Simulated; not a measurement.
# F2Eu2Cu2S2, a composed functional: a self-consistent calculation at fixed positions

Program: an electronic-structure code (development build), plane waves with its own PAW datasets. The cell is disordered. It was generated, and needn't be a real material.

## Input

Lengths are in Å, energies in eV and positions fractional. Keys for the starting density, mixing and convergence are left out.

```yaml
crystal:
  lattice:
    - [6.279431, -0.583282, 0.841186]
    - [0.600321, 5.947128, 0.936622]
    - [-1.160305, -0.203624, 3.788231]
  atoms:
    - { symbol: F, position: [0.926396, 0.142012, 0.176636] }
    - { symbol: F, position: [0.821813, 0.833991, 0.426409] }
    - { symbol: Eu, position: [0.566889, 0.515698, 0.273775] }
    - { symbol: Eu, position: [0.229756, 0.188458, 0.753951] }
    - { symbol: Cu, position: [0.211021, 0.694428, 0.634264] }
    - { symbol: Cu, position: [0.700776, 0.084217, 0.721861] }
    - { symbol: S, position: [0.011183, 0.837208, 0.06847] }
    - { symbol: S, position: [0.00591, 0.459356, 0.169848] }
kpoints:
  mp_grid: { grid: [3, 3, 5], shift: [0.0, 0.0, 0.5] }
magnetization:
  spin_polarized: false
scf:
  occupations: { method: gaussian, width: 0.0159 }
  lower_state_search: "off"
hamiltonian:
  pseudopotentials: { kind: paw }
  xc: { exchange: rpw86, correlation: vwn5 }
basis:
  ecutwfc: 420
```

## Result

- Free energy: -34678.7078 eV per cell, -4334.8385 eV per atom (its zero depends on the PAW datasets)
- Energy extrapolated to zero smearing: -34678.7070 eV per cell
- Valence electrons: 98
- k-points at the start of the run: 23
- Spin: not polarised

Electrons near each atom are the smooth valence density's integral over a sphere (radii in Å: F 0.96, Eu 1.40, Cu 1.40, S 1.32). The spheres may overlap, only waves up to 11 Å⁻¹ are summed, and the values aren't ionic charges.

| Atom | Electrons |
|---|---|
| F 1 | 6.79 |
| F 2 | 6.74 |
| Eu 3 | 14.70 |
| Eu 4 | 14.77 |
| Cu 5 | 18.48 |
| Cu 6 | 18.32 |
| S 7 | 5.53 |
| S 8 | 5.51 |

Long-wave Fourier components of the smooth valence density, as its integral over the cell times exp(-iG·r), in electrons:

| h k l | d, Å | Re | Im |
|---|---|---|---|
| 1 0 0 | 6.278 | 6.17 | -0.38 |
| 0 1 0 | 6.031 | 5.60 | -0.64 |
| 1 1 0 | 4.438 | 18.0 | 18.4 |
| 1 -1 0 | 4.266 | 0.21 | 9.78 |
| 0 0 1 | 3.907 | -12.7 | 15.4 |
| 1 0 -1 | 3.584 | -12.1 | 3.41 |
| 0 1 1 | 3.395 | 8.22 | 8.07 |
| 0 1 -1 | 3.174 | -4.26 | -32.8 |
| 1 -1 -1 | 3.144 | 12.8 | 21.1 |
| 2 0 0 | 3.139 | -22.8 | -17.5 |
| 1 0 1 | 3.102 | 18.9 | 1.78 |
| 1 1 -1 | 3.022 | 15.0 | -4.91 |
| 0 2 0 | 3.016 | -4.17 | -27.5 |
| 1 1 1 | 2.850 | -24.2 | -16.2 |

A later search on this cell and these settings reached a state 1.2 meV per atom lower, so the state above isn't the ground state.
